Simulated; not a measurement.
# Pb2F2Br2, a composed functional: a self-consistent calculation at fixed positions

Program: an electronic-structure code (development build), plane waves with its own PAW datasets. The cell is strained, with displaced atoms. It was generated, and needn't be a real material.

## Input

Lengths are in Å, energies in eV and positions fractional. Keys for the starting density, mixing and convergence are left out.

```yaml
crystal:
  lattice:
    - [4.184279, 0.012223, 0.017453]
    - [0.012223, 4.187878, 0.015399]
    - [0.031691, 0.027961, 7.729249]
  atoms:
    - { symbol: Pb, position: [0.975535, 0.502705, 0.20975] }
    - { symbol: Pb, position: [0.535269, 0.023648, 0.813871] }
    - { symbol: F, position: [0.012504, 0.98865, 0.0004] }
    - { symbol: F, position: [0.507769, 0.532154, 0.981052] }
    - { symbol: Br, position: [0.005822, 0.486795, 0.653311] }
    - { symbol: Br, position: [0.484513, 0.989823, 0.355434] }
kpoints:
  mp_grid: { grid: [4, 4, 3], shift: [0.0, 0.0, 0.0] }
magnetization:
  spin_polarized: false
scf:
  occupations: { method: fermi_dirac }
  lower_state_search: "off"
hamiltonian:
  pseudopotentials: { kind: paw }
  xc: { exchange: r2scan, correlation: pbe }
basis:
  ecutwfc: 500
```

## Result

- Free energy: -31047.7498 eV per cell, -5174.6250 eV per atom (its zero depends on the PAW datasets)
- Energy extrapolated to zero smearing: -31047.7498 eV per cell
- Valence electrons: 56
- k-points at the start of the run: 26
- Spin: not polarised

Electrons near each atom are the smooth valence density's integral over a sphere (radii in Å: Pb 1.40, F 0.96, Br 1.40). The spheres may overlap, only waves up to 11 Å⁻¹ are summed, and the values aren't ionic charges.

| Atom | Electrons |
|---|---|
| Pb 1 | 11.67 |
| Pb 2 | 11.73 |
| F 3 | 6.71 |
| F 4 | 6.72 |
| Br 5 | 6.13 |
| Br 6 | 6.11 |

Long-wave Fourier components of the smooth valence density, as its integral over the cell times exp(-iG·r), in electrons:

| h k l | d, Å | Re | Im |
|---|---|---|---|
| 0 0 1 | 7.729 | 14.1 | 0.48 |
| 0 1 0 | 4.188 | 0.01 | 0.35 |
| 1 0 0 | 4.184 | 0.13 | 2.79 |
| 0 0 2 | 3.864 | -4.81 | 3.67 |
| 0 1 1 | 3.693 | 2.88 | 10.8 |
| 1 0 1 | 3.692 | -1.71 | -9.60 |
| 0 1 -1 | 3.671 | -0.48 | -8.32 |
| 1 0 -1 | 3.667 | -0.30 | 12.0 |
| 1 1 0 | 2.969 | -8.95 | -0.36 |
| 1 -1 0 | 2.951 | -9.25 | -0.44 |
| 1 0 2 | 2.851 | -1.90 | -16.6 |
| 0 1 2 | 2.850 | 1.96 | 14.2 |
| 0 1 -2 | 2.830 | 1.60 | -9.84 |
| 1 0 -2 | 2.827 | -0.90 | 12.3 |

This state isn't known to be the ground state.
